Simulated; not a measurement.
# NiS4Cu2Ge, r2SCAN: a self-consistent calculation at fixed positions

Program: an electronic-structure code (development build), plane waves with its own PAW datasets. The cell is a known structure type with other elements put in, at an estimated volume. It was generated, and needn't be a real material.

## Input

Lengths are in Å, energies in eV and positions fractional. Keys for the starting density, mixing and convergence are left out.

```yaml
crystal:
  lattice:
    - [0.0, 5.304657, 0.0]
    - [5.304657, 0.0, 0.0]
    - [2.652328, 2.652328, -5.244305]
  atoms:
    - { symbol: Ni, position: [0.0, 0.0, 0.0] }
    - { symbol: S, position: [0.387, 0.387, 0.736] }
    - { symbol: S, position: [0.613, 0.123, 0.264] }
    - { symbol: S, position: [0.877, 0.877, 0.736] }
    - { symbol: S, position: [0.123, 0.613, 0.264] }
    - { symbol: Cu, position: [0.75, 0.25, 0.5] }
    - { symbol: Cu, position: [0.25, 0.75, 0.5] }
    - { symbol: Ge, position: [0.5, 0.5, 0.0] }
kpoints:
  mp_grid: { grid: [4, 4, 4], shift: [0.0, 0.0, 0.0] }
magnetization:
  spin_polarized: false
scf:
  occupations: { method: fermi_dirac }
  lower_state_search: "off"
hamiltonian:
  pseudopotentials: { kind: paw }
  xc: r2scan
basis:
  ecutwfc: 500
```

## Result

- Free energy: -27036.7634 eV per cell, -3379.5954 eV per atom (its zero depends on the PAW datasets)
- Energy extrapolated to zero smearing: -27036.6551 eV per cell
- Valence electrons: 94
- k-points at the start of the run: 13
- Spin: not polarised

Electrons near each atom are the smooth valence density's integral over a sphere (radii in Å: Ni 1.38, S 1.32, Cu 1.40, Ge 1.40). The spheres may overlap, only waves up to 11 Å⁻¹ are summed, and the values aren't ionic charges.

| Atom | Electrons |
|---|---|
| Ni 1 | 17.56 |
| S 2 | 5.45 |
| S 3 | 5.45 |
| S 4 | 5.45 |
| S 5 | 5.45 |
| Cu 6 | 19.00 |
| Cu 7 | 19.00 |
| Ge 8 | 13.20 |

Long-wave Fourier components of the smooth valence density, as the integral over the cell of the density times exp(-iG·r), in electrons:

| h k l | d, Å | Re | Im |
|---|---|---|---|
| 0 0 1 | 5.244 | -7.80 | 0.00 |
| 0 1 1 | 4.734 | 3.90 | 0.00 |
| 1 0 1 | 4.734 | 3.90 | 0.00 |
| 0 1 0 | 4.734 | 3.90 | 0.00 |
| 1 0 0 | 4.734 | 3.90 | 0.00 |
| 1 1 1 | 3.751 | -6.23 | 0.00 |
| 1 -1 0 | 3.751 | -6.23 | 0.00 |
| 1 1 2 | 3.051 | 52.7 | -10.7 |
| 1 1 0 | 3.051 | 52.7 | 10.7 |
| 1 -1 1 | 3.051 | 52.7 | 10.7 |
| 1 -1 -1 | 3.051 | 52.7 | -10.7 |
| 0 1 2 | 2.919 | 4.31 | 0.00 |
| 0 1 -1 | 2.919 | 4.31 | 0.00 |
| 1 0 2 | 2.919 | 4.31 | 0.00 |

This state isn't known to be the ground state. Spin polarisation was switched off, and a magnetic state may lie much lower.
